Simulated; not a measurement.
# F8Li2Au2, a composed functional: a self-consistent calculation at fixed positions

Program: an electronic-structure code (development build), plane waves with its own PAW datasets. The cell is disordered. It was generated, and needn't be a real material.

## Input

Lengths are in Å, energies in eV and positions fractional. Keys for the starting density, mixing and convergence are left out.

```yaml
crystal:
  lattice:
    - [5.231449, -1.755864, -0.768643]
    - [0.895467, 4.929387, 0.096263]
    - [1.018389, 1.079912, 5.949169]
  atoms:
    - { symbol: F, position: [0.109286, 0.634966, 0.171093] }
    - { symbol: F, position: [0.916448, 0.004943, 0.612181] }
    - { symbol: F, position: [0.675163, 0.75039, 0.872995] }
    - { symbol: F, position: [0.573845, 0.11383, 0.691518] }
    - { symbol: Li, position: [0.552003, 0.743133, 0.484191] }
    - { symbol: Li, position: [0.27474, 0.22617, 0.383181] }
    - { symbol: F, position: [0.311903, 0.916379, 0.969674] }
    - { symbol: F, position: [0.380641, 0.541209, 0.017112] }
    - { symbol: F, position: [0.834939, 0.47636, 0.360223] }
    - { symbol: F, position: [0.949411, 0.87575, 0.300962] }
    - { symbol: Au, position: [0.687091, 0.205813, 0.072173] }
    - { symbol: Au, position: [0.066945, 0.515369, 0.712634] }
kpoints:
  mp_grid: { grid: [3, 4, 3], shift: [0.5, 0.5, 0.0] }
magnetization:
  spin_polarized: false
scf:
  occupations: { method: fermi_dirac }
  lower_state_search: "off"
hamiltonian:
  pseudopotentials: { kind: paw }
  xc: { exchange: { rpw86: 0.26, b88: 0.74 }, correlation: lyp }
basis:
  ecutwfc: 420
```

## Result

- Free energy: -33263.8683 eV per cell, -2771.9890 eV per atom (its zero depends on the PAW datasets)
- Energy extrapolated to zero smearing: -33263.7024 eV per cell
- Valence electrons: 100
- k-points at the start of the run: 18
- Spin: not polarised

Electrons near each atom are the smooth valence density's integral over a sphere (radii in Å: F 0.96, Li 1.40, Au 1.40). The spheres may overlap, only waves up to 11 Å⁻¹ are summed, and the values aren't ionic charges.

| Atom | Electrons |
|---|---|
| F 1 | 6.46 |
| F 2 | 6.51 |
| F 3 | 6.49 |
| F 4 | 6.54 |
| Li 5 | 2.28 |
| Li 6 | 2.30 |
| F 7 | 6.48 |
| F 8 | 6.51 |
| F 9 | 6.55 |
| F 10 | 6.53 |
| Au 11 | 17.37 |
| Au 12 | 17.39 |

Long-wave Fourier components of the smooth valence density, as its integral over the cell times exp(-iG·r), in electrons:

| h k l | d, Å | Re | Im |
|---|---|---|---|
| 0 0 1 | 5.979 | 13.9 | 5.72 |
| 1 0 0 | 5.513 | 10.2 | 12.0 |
| 0 1 0 | 4.838 | -6.13 | 1.67 |
| 0 1 1 | 4.243 | -1.81 | -3.40 |
| 1 0 -1 | 4.056 | -23.0 | -0.82 |
| 1 0 1 | 4.050 | -13.2 | -1.17 |
| 1 -1 0 | 3.921 | -25.7 | 1.50 |
| 1 -1 -1 | 3.585 | 0.64 | 5.36 |
| 0 1 -1 | 3.413 | 1.65 | 0.30 |
| 1 1 0 | 3.406 | 0.24 | 20.5 |
| 1 1 1 | 3.176 | 11.9 | -13.6 |
| 1 -1 1 | 3.039 | -23.2 | -2.98 |
| 0 0 2 | 2.990 | -2.65 | -11.2 |
| 0 1 2 | 2.836 | -4.41 | -7.09 |

This state isn't known to be the ground state.
